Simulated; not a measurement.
# Os4Y2, a composed functional: a self-consistent calculation at fixed positions

Program: an electronic-structure code (development build), plane waves with its own PAW datasets. The cell is a known structure type with other elements put in, at an estimated volume. It was generated, and needn't be a real material.

## Input

Lengths are in Å, energies in eV and positions fractional. Keys for the starting density, mixing and convergence are left out.

```yaml
crystal:
  lattice:
    - [-2.194807, 3.510774, 3.720677]
    - [4.389614, 0.0, 0.0]
    - [2.194807, 3.510774, -3.720677]
  atoms:
    - { symbol: Os, position: [0.214, 0.162, 0.89] }
    - { symbol: Os, position: [0.61, 0.162, 0.286] }
    - { symbol: Os, position: [0.786, 0.838, 0.11] }
    - { symbol: Os, position: [0.39, 0.838, 0.714] }
    - { symbol: "Y", position: [0.796, 0.546, 0.704] }
    - { symbol: "Y", position: [0.204, 0.454, 0.296] }
kpoints:
  mp_grid: { grid: [4, 5, 4], shift: [0.5, 0.5, 0.5] }
magnetization:
  spin_polarized: false
scf:
  occupations: { method: fermi_dirac }
  lower_state_search: "off"
hamiltonian:
  pseudopotentials: { kind: paw }
  xc: { exchange: r2scan, correlation: pbe }
basis:
  ecutwfc: 500
```

## Result

- Free energy: -53300.6414 eV per cell, -8883.4402 eV per atom (its zero depends on the PAW datasets)
- Energy extrapolated to zero smearing: -53300.5478 eV per cell
- Valence electrons: 86
- k-points at the start of the run: 26
- Spin: not polarised

Electrons near each atom are the smooth valence density's integral over a sphere (radii in Å: Os 1.40, Y 1.40). The spheres may overlap, only waves up to 11 Å⁻¹ are summed, and the values aren't ionic charges.

| Atom | Electrons |
|---|---|
| Os 1 | 15.00 |
| Os 2 | 15.00 |
| Os 3 | 15.00 |
| Os 4 | 15.00 |
| Y 5 | 8.97 |
| Y 6 | 8.97 |

Long-wave Fourier components of the smooth valence density, as its integral over the cell times exp(-iG·r), in electrons:

| h k l | d, Å | Re | Im |
|---|---|---|---|
| 0 0 1 | 5.107 | 9.57 | 0.00 |
| 1 0 0 | 5.107 | -9.57 | 0.00 |
| 0 1 0 | 3.781 | 10.6 | 0.00 |
| 1 -1 -1 | 3.781 | 10.6 | 0.00 |
| 1 0 -1 | 3.721 | -8.63 | 0.00 |
| 1 0 1 | 3.511 | 21.0 | 0.00 |
| 0 1 -1 | 2.631 | 13.8 | 0.00 |
| 1 1 0 | 2.631 | -13.8 | 0.00 |
| 1 -1 -2 | 2.631 | 13.8 | 0.00 |
| 2 -1 -1 | 2.631 | -13.8 | 0.00 |
| 0 1 2 | 2.573 | 20.9 | 0.00 |
| 1 1 1 | 2.573 | 20.9 | 0.00 |
| 1 -1 1 | 2.573 | 20.9 | 0.00 |
| 2 -1 0 | 2.573 | 20.9 | 0.00 |

This state isn't known to be the ground state.
